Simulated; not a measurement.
# Se4Tl2Ir2, RPBE: a self-consistent calculation at fixed positions

Program: an electronic-structure code (development build), plane waves with its own PAW datasets. The cell is a known structure type with other elements put in, at an estimated volume. It was generated, and needn't be a real material.

## Input

Lengths are in Å, energies in eV and positions fractional. Keys for the starting density, mixing and convergence are left out.

```yaml
crystal:
  lattice:
    - [0.0, 5.902912, 0.0]
    - [5.902912, 0.0, 0.0]
    - [2.951456, 2.951456, -5.870084]
  atoms:
    - { symbol: Se, position: [0.375, 0.355, 0.75] }
    - { symbol: Se, position: [0.645, 0.125, 0.25] }
    - { symbol: Se, position: [0.875, 0.895, 0.75] }
    - { symbol: Se, position: [0.105, 0.625, 0.25] }
    - { symbol: Tl, position: [0.5, 0.5, 0.0] }
    - { symbol: Tl, position: [0.25, 0.75, 0.5] }
    - { symbol: Ir, position: [0.0, 0.0, 0.0] }
    - { symbol: Ir, position: [0.75, 0.25, 0.5] }
kpoints:
  mp_grid: { grid: [4, 4, 3], shift: [0.5, 0.5, 0.0] }
magnetization:
  spin_polarized: false
scf:
  occupations: { method: fermi_dirac, width: 0.0178 }
  lower_state_search: "off"
hamiltonian:
  pseudopotentials: { kind: paw }
  xc: rpbe
basis:
  ecutwfc: 420
```

## Result

- Free energy: -68714.1006 eV per cell, -8589.2626 eV per atom (its zero depends on the PAW datasets)
- Energy extrapolated to zero smearing: -68714.0984 eV per cell
- Valence electrons: 124
- k-points at the start of the run: 16
- Spin: not polarised

Electrons near each atom are the smooth valence density's integral over a sphere (radii in Å: Se 1.40, Tl 1.40, Ir 1.40). The spheres may overlap, only waves up to 11 Å⁻¹ are summed, and the values aren't ionic charges.

| Atom | Electrons |
|---|---|
| Se 1 | 15.17 |
| Se 2 | 15.17 |
| Se 3 | 15.17 |
| Se 4 | 15.17 |
| Tl 5 | 11.50 |
| Tl 6 | 11.50 |
| Ir 7 | 15.95 |
| Ir 8 | 15.95 |

Long-wave Fourier components of the smooth valence density, as its integral over the cell times exp(-iG·r), in electrons:

| h k l | d, Å | Re | Im |
|---|---|---|---|
| 0 1 0 | 5.274 | 6.36 | -6.36 |
| 0 1 1 | 5.274 | 6.36 | 6.36 |
| 1 0 0 | 5.274 | 6.36 | 6.36 |
| 1 0 1 | 5.274 | 6.36 | -6.36 |
| 1 1 0 | 3.402 | 37.8 | 46.3 |
| 1 1 2 | 3.402 | 37.8 | -46.3 |
| 1 -1 1 | 3.402 | 37.8 | 46.3 |
| 1 -1 -1 | 3.402 | 37.8 | -46.3 |
| 0 1 2 | 3.262 | 1.22 | -1.22 |
| 0 1 -1 | 3.262 | 1.21 | 1.21 |
| 1 0 2 | 3.262 | 1.22 | 1.22 |
| 1 0 -1 | 3.262 | 1.21 | -1.21 |
| 0 2 1 | 2.951 | -9.08 | 0.00 |
| 2 0 1 | 2.951 | -9.08 | 0.00 |

This state isn't known to be the ground state.
